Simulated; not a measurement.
# MoOs2, a composed functional: a self-consistent calculation at fixed positions

Program: an electronic-structure code (development build), plane waves with its own PAW datasets. The cell is a known structure type with other elements put in, at an estimated volume. It was generated, and needn't be a real material.

## Input

Lengths are in Å, energies in eV and positions fractional. Keys for the starting density, mixing and convergence are left out.

```yaml
crystal:
  lattice:
    - [0.0, 0.0, 3.83340556]
    - [2.69072707, 0.0, 0.0]
    - [1.34536404, 4.03315364, -1.91670228]
  atoms:
    - { symbol: Mo, position: [0.0, 0.0, 0.0], spin: 2.0 }
    - { symbol: Os, position: [0.353, 0.647, 0.706], spin: -2.0 }
    - { symbol: Os, position: [0.647, 0.353, 0.294], spin: 2.0 }
kpoints:
  mp_grid: { grid: [5, 7, 5], shift: [0, 0, 0] }
magnetization:
  spin_polarized: true
scf:
  occupations: { method: fermi_dirac }
hamiltonian:
  pseudopotentials: { kind: paw }
  xc:
    exchange: pbe
    correlation: pbe
    exx: { coeff: 0.478, omega: 0.15 }
basis:
  ecutwfc: 420
```

## Result

- Free energy: -27732.5665 eV per cell, -9244.1888 eV per atom (its zero depends on the PAW datasets)
- Energy extrapolated to zero smearing: -27732.5405 eV per cell
- Valence electrons: 46
- k-points at the start of the run: 54
- Spin: collinear
- Total spin moment of the cell: about 0.1 μB

Electrons near each atom are the smooth valence density's integral over a sphere (radii in Å: Mo 1.40, Os 1.40). The spheres may overlap, only waves up to 11 Å⁻¹ are summed, and the values aren't ionic charges. The spin moments are the program's own, from other spheres that don't overlap.

| Atom | Electrons | Spin moment, μB |
|---|---|---|
| Mo 1 | 13.24 | 0.04 |
| Os 2 | 15.38 | 0.02 |
| Os 3 | 15.38 | 0.02 |

Long-wave Fourier components of the smooth valence density, as its integral over the cell times exp(-iG·r), in electrons:

| h k l | d, Å | Re | Im |
|---|---|---|---|
| 0 0 1 | 4.033 | 3.62 | 0.00 |
| 1 0 0 | 3.462 | -3.69 | 0.00 |
| 1 0 -1 | 3.462 | -3.69 | 0.00 |
| 0 1 0 | 2.553 | -2.78 | 0.00 |
| 0 1 1 | 2.553 | -2.77 | 0.00 |
| 1 1 0 | 2.202 | 17.0 | 0.00 |
| 1 -1 -1 | 2.202 | 17.0 | 0.00 |
| 1 0 1 | 2.201 | 16.2 | 0.00 |
| 1 0 -2 | 2.201 | 16.2 | 0.00 |
| 0 0 2 | 2.017 | -4.46 | 0.00 |
| 1 -1 0 | 1.933 | 1.50 | 0.00 |
| 1 -1 -2 | 1.933 | 1.50 | 0.00 |
| 1 1 1 | 1.933 | 1.50 | 0.00 |
| 1 1 -1 | 1.933 | 1.50 | 0.00 |

This state isn't known to be the ground state.
